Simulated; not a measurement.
# PdCl4Tl2F, PBE with spin-orbit coupling: a self-consistent calculation at fixed positions

Program: an electronic-structure code (development build), plane waves with its own PAW datasets. The cell is a crystal's, with a point defect. It was generated, and needn't be a real material.

## Input

Lengths are in Å, energies in eV and positions fractional. Keys for the starting density, mixing and convergence are left out.

```yaml
crystal:
  lattice:
    - [7.050038, 0.005684, -0.01818]
    - [0.005684, 7.199161, -0.060861]
    - [-0.010868, -0.036382, 4.217338]
  atoms:
    - { symbol: Pd, position: [0.998905, 0.997745, 0.013132], spin: 1, spin_axis: [-0.00258, -0.00863, 0.99996] }
    - { symbol: Cl, position: [0.2221, 0.219336, 0.010059] }
    - { symbol: Cl, position: [0.766975, 0.236318, 0.996799] }
    - { symbol: Cl, position: [0.766725, 0.766606, 0.967929] }
    - { symbol: Cl, position: [0.230167, 0.76757, 0.009868] }
    - { symbol: Tl, position: [0.993171, 0.488492, 0.505658] }
    - { symbol: Tl, position: [0.50018, 0.007047, 0.490811] }
    - { symbol: F, position: [0.495765, 0.423953, 0.417535] }
kpoints:
  mp_grid: { grid: [3, 3, 4], shift: [0.0, 0.0, 0.0] }
magnetization:
  noncollinear: true
  spin_orbit: true
scf:
  occupations: { method: fermi_dirac }
hamiltonian:
  pseudopotentials: { kind: paw_fr }
  xc: pbe
basis:
  ecutwfc: 420
```

## Result

- Free energy: -35064.1219 eV per cell, -4383.0152 eV per atom (its zero depends on the PAW datasets)
- Energy extrapolated to zero smearing: -35064.0133 eV per cell
- Valence electrons: 79
- k-points at the start of the run: 36
- Spin: spinor wavefunctions
- Total spin moment of the cell: about (0.0, 0.0, 0.5) μB

Electrons near each atom are the smooth valence density's integral over a sphere (radii in Å: Pd 1.40, Cl 1.28, Tl 1.40, F 0.96). The spheres may overlap, only waves up to 11 Å⁻¹ are summed, and the values aren't ionic charges. The spin moments are the program's own, under a smooth weight round each atom that overlaps its neighbours', so an atom can show some of a neighbour's spin and they needn't add up to the total.

| Atom | Electrons | Spin moment (x, y, z), μB |
|---|---|---|
| Pd 1 | 17.34 | 0.00, 0.00, 0.05 |
| Cl 2 | 6.21 | 0.00, 0.00, 0.02 |
| Cl 3 | 6.15 | 0.00, 0.00, 0.03 |
| Cl 4 | 6.17 | 0.00, 0.00, 0.01 |
| Cl 5 | 6.17 | 0.00, 0.00, 0.01 |
| Tl 6 | 11.09 | 0.00, 0.00, 0.00 |
| Tl 7 | 11.09 | 0.00, 0.00, 0.00 |
| F 8 | 6.49 | 0.01, -0.01, 0.31 |

Long-wave Fourier components of the smooth valence density, as its integral over the cell times exp(-iG·r), in electrons:

| h k l | d, Å | Re | Im |
|---|---|---|---|
| 0 1 0 | 7.198 | 13.4 | -4.13 |
| 1 0 0 | 7.050 | 12.6 | 0.50 |
| 1 1 0 | 5.041 | 1.47 | 1.92 |
| 1 -1 0 | 5.033 | 1.32 | -3.42 |
| 0 0 1 | 4.217 | 9.99 | -4.00 |
| 0 1 -1 | 3.666 | 22.1 | 2.70 |
| 1 0 -1 | 3.627 | 22.1 | -2.81 |
| 0 1 1 | 3.612 | 17.7 | 4.32 |
| 1 0 1 | 3.611 | 18.9 | 2.53 |
| 0 2 0 | 3.599 | 16.0 | 5.19 |
| 2 0 0 | 3.525 | 18.5 | 0.44 |
| 1 1 -1 | 3.260 | 22.0 | 1.74 |
| 1 -1 1 | 3.245 | 21.3 | -0.75 |
| 1 -1 -1 | 3.219 | 23.8 | 4.63 |

This state isn't known to be the ground state.
